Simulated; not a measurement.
# Ta5Sb4, a composed functional: a self-consistent calculation at fixed positions

Program: an electronic-structure code (development build), plane waves with its own PAW datasets. The cell is strained, with displaced atoms. It was generated, and needn't be a real material.

## Input

Lengths are in Å, energies in eV and positions fractional. Keys for the starting density, mixing and convergence are left out.

```yaml
crystal:
  lattice:
    - [-0.057164, 0.001393, 3.525707]
    - [5.09087, -5.148139, 1.678257]
    - [4.976527, 4.976633, -1.843426]
  atoms:
    - { symbol: Ta, position: [0.006275, 0.024263, 0.010186] }
    - { symbol: Ta, position: [0.384304, 0.038582, 0.692044] }
    - { symbol: Ta, position: [0.395463, 0.287723, 0.031972] }
    - { symbol: Ta, position: [0.741758, 0.901398, 0.292523] }
    - { symbol: Ta, position: [0.675745, 0.661697, 0.941605] }
    - { symbol: Sb, position: [0.065293, 0.248124, 0.334671] }
    - { symbol: Sb, position: [0.306645, 0.623714, 0.248374] }
    - { symbol: Sb, position: [0.007781, 0.729617, 0.653688] }
    - { symbol: Sb, position: [0.67006, 0.384707, 0.707565] }
kpoints:
  mp_grid: { grid: [3, 2, 2], shift: [0, 0, 0] }
magnetization:
  spin_polarized: false
scf:
  occupations: { method: fermi_dirac }
hamiltonian:
  pseudopotentials: { kind: paw }
  xc: { exchange: pbesol, correlation: pbesol, exx: { coeff: 0.236 } }
basis:
  ecutwfc: 420
```

## Result

The hybrid ran on the mesh above. Its free energy and density were then corrected to a 5×3×3 mesh, by adding the change that a PBEsol run showed between the two meshes.

- Free energy: -74914.9235 eV per cell, -8323.8804 eV per atom (its zero depends on the PAW datasets)
- Valence electrons: 125
- k-points at the start of the run: 8
- Spin: not polarised

Electrons near each atom are the smooth valence density's integral over a sphere (radii in Å: Ta 1.40, Sb 1.40). The spheres may overlap, only waves up to 11 Å⁻¹ are summed, and the values aren't ionic charges.

| Atom | Electrons |
|---|---|
| Ta 1 | 11.57 |
| Ta 2 | 11.12 |
| Ta 3 | 11.45 |
| Ta 4 | 11.28 |
| Ta 5 | 11.35 |
| Sb 6 | 13.33 |
| Sb 7 | 13.45 |
| Sb 8 | 13.43 |
| Sb 9 | 13.32 |

Long-wave Fourier components of the smooth valence density, as its integral over the cell times exp(-iG·r), in electrons:

| h k l | d, Å | Re | Im |
|---|---|---|---|
| 0 1 0 | 7.259 | 1.78 | 1.16 |
| 0 0 1 | 7.017 | 8.26 | -0.28 |
| 0 1 -1 | 5.061 | 1.54 | 0.04 |
| 0 1 1 | 5.029 | -1.10 | -4.66 |
| 0 2 0 | 3.630 | -12.1 | -5.02 |
| 0 0 2 | 3.508 | -18.7 | -5.86 |
| 1 0 -1 | 3.360 | 3.57 | 7.31 |
| 1 1 -1 | 3.328 | 0.27 | -0.73 |
| 1 0 0 | 3.328 | 2.80 | -0.59 |
| 1 1 0 | 3.293 | 2.66 | 2.93 |
| 0 2 -1 | 3.232 | 8.83 | -11.6 |
| 0 2 1 | 3.216 | 0.27 | -1.72 |
| 0 1 -2 | 3.167 | 1.91 | -5.77 |
| 0 1 2 | 3.151 | 9.58 | -4.65 |

This state isn't known to be the ground state.
